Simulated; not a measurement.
# CoKF3, RPBE +U with spin-orbit coupling: a self-consistent calculation at fixed positions

Program: an electronic-structure code (development build), plane waves with its own PAW datasets. The cell is a known structure type with other elements put in, at an estimated volume. It was generated, and needn't be a real material.

## Input

Lengths are in Å, energies in eV and positions fractional. Keys for the starting density, mixing and convergence are left out.

```yaml
crystal:
  lattice:
    - [4.070701, 0.0, 0.0]
    - [0.0, 4.070701, 0.0]
    - [0.0, 0.0, 4.070701]
  atoms:
    - { symbol: Co, position: [0.0, 0.0, 0.0], spin: 3, spin_axis: [0.0, 0.0, 1.0] }
    - { symbol: K, position: [0.5, 0.5, 0.5] }
    - { symbol: F, position: [0.5, 0.0, 0.0] }
    - { symbol: F, position: [0.0, 0.5, 0.0] }
    - { symbol: F, position: [0.0, 0.0, 0.5] }
kpoints:
  mp_grid: { grid: [5, 5, 5], shift: [0.5, 0.5, 0.5] }
magnetization:
  noncollinear: true
  spin_orbit: true
scf:
  occupations: { method: fermi_dirac, width: 0.136 }
hamiltonian:
  pseudopotentials: { kind: paw_fr }
  xc: rpbe
  hubbard:
    projectors: all-electron-ortho-atomic
    sites: [{ species: Co, l: d, u_eff: 3.98 }]
basis:
  ecutwfc: 420
```

## Result

- Free energy: -9106.7207 eV per cell, -1821.3441 eV per atom (its zero depends on the PAW datasets)
- Energy extrapolated to zero smearing: -9106.7207 eV per cell
- Valence electrons: 47
- k-points at the start of the run: 125 (the crystal's symmetry wasn't imposed)
- Spin: spinor wavefunctions
- Total spin moment of the cell: about (0.0, 0.0, 3.0) μB

Electrons near each atom are the smooth valence density's integral over a sphere (radii in Å: Co 1.39, K 1.40, F 0.96). The spheres may overlap, only waves up to 11 Å⁻¹ are summed, and the values aren't ionic charges. The spin moments are the program's own, under a smooth weight round each atom that overlaps its neighbours', so an atom can show some of a neighbour's spin and they needn't add up to the total.

| Atom | Electrons | Spin moment (x, y, z), μB |
|---|---|---|
| Co 1 | 16.43 | 0.00, 0.00, 2.69 |
| K 2 | 7.86 | 0.00, 0.00, 0.00 |
| F 3 | 6.76 | 0.00, 0.00, 0.21 |
| F 4 | 6.76 | 0.00, 0.00, 0.21 |
| F 5 | 6.76 | 0.00, 0.00, 0.23 |

Eigenvalues of the Hubbard occupation matrices (spin and orbital together):

- Co 1 3d: 0.03 0.08 0.09 1.00 1.00 1.00 1.00 1.00 1.00 1.00

Long-wave Fourier components of the smooth valence density, as its integral over the cell times exp(-iG·r), in electrons:

| h k l | d, Å | Re | Im |
|---|---|---|---|
| 0 0 1 | 4.071 | 13.9 | 0.00 |
| 0 1 0 | 4.071 | 13.8 | 0.00 |
| 1 0 0 | 4.071 | 13.8 | 0.00 |
| 0 1 1 | 2.878 | 11.6 | 0.00 |
| 0 1 -1 | 2.878 | 11.6 | 0.00 |
| 1 0 1 | 2.878 | 11.6 | 0.00 |
| 1 0 -1 | 2.878 | 11.6 | 0.00 |
| 1 1 0 | 2.878 | 11.6 | 0.00 |
| 1 -1 0 | 2.878 | 11.6 | 0.00 |
| 1 1 1 | 2.350 | -7.05 | 0.00 |
| 1 1 -1 | 2.350 | -7.05 | 0.00 |
| 1 -1 1 | 2.350 | -7.07 | 0.00 |
| 1 -1 -1 | 2.350 | -7.07 | 0.00 |
| 0 0 2 | 2.035 | 25.1 | 0.00 |

A later search on this cell and these settings reached a state 3.4 meV per atom lower, so the state above isn't the ground state.
